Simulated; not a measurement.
# P8Pa6, r2SCAN: a self-consistent calculation at fixed positions

Program: an electronic-structure code (development build), plane waves with its own PAW datasets. The cell is strained, with displaced atoms. It was generated, and needn't be a real material. It carries a charge of -1 e.

## Input

Lengths are in Å, energies in eV and positions fractional. Keys for the starting density, mixing and convergence are left out.

```yaml
crystal:
  lattice:
    - [-4.145059, 4.222935, 4.021479]
    - [4.154988, -4.312707, 4.12118]
    - [4.321109, 4.488756, -4.111251]
  atoms:
    - { symbol: P, position: [0.193269, 0.183594, 0.177315] }
    - { symbol: P, position: [0.850809, 0.524915, 0.030553] }
    - { symbol: P, position: [0.500387, 0.01537, 0.345517] }
    - { symbol: P, position: [0.995565, 0.842381, 0.506997] }
    - { symbol: P, position: [0.374415, 0.528324, 0.011479] }
    - { symbol: P, position: [0.66035, 0.666758, 0.649826] }
    - { symbol: P, position: [0.981953, 0.319271, 0.480783] }
    - { symbol: P, position: [0.500368, 0.999525, 0.815565] }
    - { symbol: Pa, position: [0.254247, 0.628632, 0.372428] }
    - { symbol: Pa, position: [0.365127, 0.218619, 0.617598] }
    - { symbol: Pa, position: [0.736254, 0.876612, 0.115223] }
    - { symbol: Pa, position: [0.116065, 0.732104, 0.896997] }
    - { symbol: Pa, position: [0.634953, 0.411797, 0.254311] }
    - { symbol: Pa, position: [0.869782, 0.107041, 0.752978] }
kpoints:
  mp_grid: { grid: [3, 3, 3], shift: [0.5, 0.0, 0.0] }
magnetization:
  spin_polarized: false
scf:
  occupations: { method: fermi_dirac }
  lower_state_search: "off"
hamiltonian:
  pseudopotentials: { kind: paw }
  xc: r2scan
total_charge: -1
basis:
  ecutwfc: 500
```

## Result

- Free energy: -88021.5044 eV per cell, -6287.2503 eV per atom (its zero depends on the PAW datasets)
- Energy extrapolated to zero smearing: -88021.1812 eV per cell
- Valence electrons: 119
- k-points at the start of the run: 14
- Spin: not polarised

Electrons near each atom are the smooth valence density's integral over a sphere (radii in Å: P 1.39, Pa 1.40). The spheres may overlap, only waves up to 11 Å⁻¹ are summed, and the values aren't ionic charges.

| Atom | Electrons |
|---|---|
| P 1 | 4.72 |
| P 2 | 4.87 |
| P 3 | 4.75 |
| P 4 | 4.86 |
| P 5 | 4.90 |
| P 6 | 4.78 |
| P 7 | 4.64 |
| P 8 | 4.78 |
| Pa 9 | 9.72 |
| Pa 10 | 9.74 |
| Pa 11 | 9.76 |
| Pa 12 | 9.69 |
| Pa 13 | 9.80 |
| Pa 14 | 9.74 |

Long-wave Fourier components of the smooth valence density, as the integral over the cell of the density times exp(-iG·r), in electrons:

| h k l | d, Å | Re | Im |
|---|---|---|---|
| 0 0 1 | 6.199 | -0.28 | -2.45 |
| 0 1 -1 | 6.011 | -3.47 | -2.26 |
| 1 -1 0 | 5.950 | 1.03 | -0.27 |
| 1 0 0 | 5.883 | -1.30 | 1.18 |
| 0 1 0 | 5.879 | 0.58 | 3.31 |
| 1 0 -1 | 5.861 | 1.70 | 0.37 |
| 1 -1 1 | 4.352 | -1.03 | 0.71 |
| 1 -1 -1 | 4.235 | 0.33 | 1.72 |
| 1 1 -1 | 4.071 | 2.94 | 3.47 |
| 0 1 -2 | 3.570 | 4.02 | 15.1 |
| 1 0 1 | 3.520 | 4.50 | 12.5 |
| 1 0 -2 | 3.506 | -3.84 | -13.3 |
| 0 1 1 | 3.487 | 3.13 | 17.6 |
| 1 -2 1 | 3.476 | -3.04 | -5.00 |

This state isn't known to be the ground state.
